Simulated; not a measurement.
# Se8Hg2Sn2Ag4, PBE: a self-consistent calculation at fixed positions

Program: an electronic-structure code (development build), plane waves with its own PAW datasets. The cell is a slab in vacuum. It was generated, and needn't be a real material.

## Input

Lengths are in Å, energies in eV and positions fractional. Keys for the starting density, mixing and convergence are left out.

```yaml
crystal:
  lattice:
    - [7.114052, 0.0, 0.0]
    - [0.073176, 8.546686, 0.0]
    - [0.0, 0.0, 19.91002552]
  atoms:
    - { symbol: Se, position: [0.170759, 0.003193, 0.36600212] }
    - { symbol: Se, position: [0.68227, 0.463954, 0.63368501] }
    - { symbol: Hg, position: [0.496193, 0.98585, 0.36668406] }
    - { symbol: Hg, position: [0.996133, 0.479095, 0.63399788] }
    - { symbol: Se, position: [0.131322, 0.229573, 0.5577297] }
    - { symbol: Se, position: [0.610403, 0.219171, 0.4349469] }
    - { symbol: Se, position: [0.15829, 0.722235, 0.55771752] }
    - { symbol: Se, position: [0.623343, 0.782815, 0.4235084] }
    - { symbol: Sn, position: [0.036237, 0.993892, 0.62236455] }
    - { symbol: Sn, position: [0.511931, 0.499378, 0.37346042] }
    - { symbol: Ag, position: [0.522001, 0.217179, 0.5540811] }
    - { symbol: Ag, position: [0.986301, 0.265056, 0.43939921] }
    - { symbol: Ag, position: [0.530695, 0.713395, 0.55288958] }
    - { symbol: Ag, position: [0.024986, 0.745677, 0.43726907] }
    - { symbol: Se, position: [0.656198, 0.982994, 0.61203421] }
    - { symbol: Se, position: [0.167317, 0.532783, 0.38028361] }
kpoints:
  mp_grid: { grid: [3, 2, 1], shift: [0.0, 0.5, 0.0] }
magnetization:
  spin_polarized: false
scf:
  occupations: { method: fermi_dirac }
hamiltonian:
  pseudopotentials: { kind: paw }
  xc: pbe
basis:
  ecutwfc: 420
efield:
  axis: 3
  dipole_correction: true
```

## Result

- Free energy: -113787.0672 eV per cell, -7111.6917 eV per atom (its zero depends on the PAW datasets)
- Energy extrapolated to zero smearing: -113786.8764 eV per cell
- Valence electrons: 272
- k-points at the start of the run: 3
- Spin: not polarised

Electrons near each atom are the smooth valence density's integral over a sphere (radii in Å: Se 1.40, Hg 1.40, Sn 1.40, Ag 1.40). The spheres may overlap, only waves up to 11 Å⁻¹ are summed, and the values aren't ionic charges.

| Atom | Electrons |
|---|---|
| Se 1 | 15.00 |
| Se 2 | 15.10 |
| Hg 3 | 18.92 |
| Hg 4 | 18.67 |
| Se 5 | 15.04 |
| Se 6 | 15.04 |
| Se 7 | 14.92 |
| Se 8 | 15.19 |
| Sn 9 | 12.13 |
| Sn 10 | 12.14 |
| Ag 11 | 18.04 |
| Ag 12 | 17.91 |
| Ag 13 | 17.91 |
| Ag 14 | 18.04 |
| Se 15 | 14.90 |
| Se 16 | 15.07 |

Long-wave Fourier components of the smooth valence density, as its integral over the cell times exp(-iG·r), in electrons:

| h k l | d, Å | Re | Im |
|---|---|---|---|
| 0 0 1 | 19.910 | -219 | -4.97 |
| 0 0 2 | 9.955 | 92.9 | 6.38 |
| 0 1 0 | 8.547 | 3.48 | 0.52 |
| 0 1 1 | 7.854 | 3.77 | -14.2 |
| 0 1 -1 | 7.854 | -10.9 | 13.9 |
| 1 0 0 | 7.114 | -3.80 | -0.84 |
| 1 0 1 | 6.699 | -16.6 | 15.3 |
| 1 0 -1 | 6.699 | 23.8 | -14.1 |
| 0 0 3 | 6.637 | 34.2 | -3.02 |
| 0 1 2 | 6.485 | -6.37 | 13.9 |
| 0 1 -2 | 6.485 | 13.1 | -15.8 |
| 1 0 2 | 5.788 | 18.7 | -14.0 |
| 1 0 -2 | 5.788 | -24.4 | 13.4 |
| 1 1 0 | 5.491 | -11.6 | -4.03 |

This state isn't known to be the ground state.
